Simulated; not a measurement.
# ThS, r2SCAN: a self-consistent calculation at fixed positions

Program: an electronic-structure code (development build), plane waves with its own PAW datasets. The cell is a known structure type with other elements put in, at an estimated volume. It was generated, and needn't be a real material.

## Input

Lengths are in Å, energies in eV and positions fractional. Keys for the starting density, mixing and convergence are left out.

```yaml
crystal:
  lattice:
    - [0.0, 2.849094, 2.849094]
    - [2.849094, 0.0, 2.849094]
    - [2.849094, 2.849094, 0.0]
  atoms:
    - { symbol: Th, position: [0.5, 0.5, 0.5] }
    - { symbol: S, position: [0.0, 0.0, 0.0] }
kpoints:
  mp_grid: { grid: [6, 6, 6], shift: [0.0, 0.0, 0.0] }
magnetization:
  spin_polarized: false
scf:
  occupations: { method: fermi_dirac }
  lower_state_search: "off"
hamiltonian:
  pseudopotentials: { kind: paw }
  xc: r2scan
basis:
  ecutwfc: 500
```

## Result

- Free energy: -14154.4311 eV per cell, -7077.2156 eV per atom (its zero depends on the PAW datasets)
- Energy extrapolated to zero smearing: -14154.3988 eV per cell
- Valence electrons: 18
- k-points at the start of the run: 16
- Spin: not polarised

Electrons near each atom are the smooth valence density's integral over a sphere (radii in Å: Th 1.40, S 1.32). The spheres may overlap, only waves up to 11 Å⁻¹ are summed, and the values aren't ionic charges.

| Atom | Electrons |
|---|---|
| Th 1 | 8.61 |
| S 2 | 5.63 |

Long-wave Fourier components of the smooth valence density, as its integral over the cell times exp(-iG·r), in electrons:

| h k l | d, Å | Re | Im |
|---|---|---|---|
| 0 0 1 | 3.290 | -1.48 | 0.00 |
| 0 1 0 | 3.290 | -1.48 | 0.00 |
| 1 0 0 | 3.290 | -1.48 | 0.00 |
| 1 1 1 | 3.290 | -1.48 | 0.00 |
| 0 1 1 | 2.849 | 5.78 | 0.00 |
| 1 0 1 | 2.849 | 5.78 | 0.00 |
| 1 1 0 | 2.849 | 5.78 | 0.00 |
| 1 -1 0 | 2.015 | 1.94 | 0.00 |
| 0 1 -1 | 2.015 | 1.94 | 0.00 |
| 1 0 -1 | 2.015 | 1.94 | 0.00 |
| 1 1 2 | 2.015 | 1.94 | 0.00 |
| 1 2 1 | 2.015 | 1.94 | 0.00 |
| 2 1 1 | 2.015 | 1.94 | 0.00 |
| 1 -1 1 | 1.718 | -0.06 | 0.00 |

This state isn't known to be the ground state.
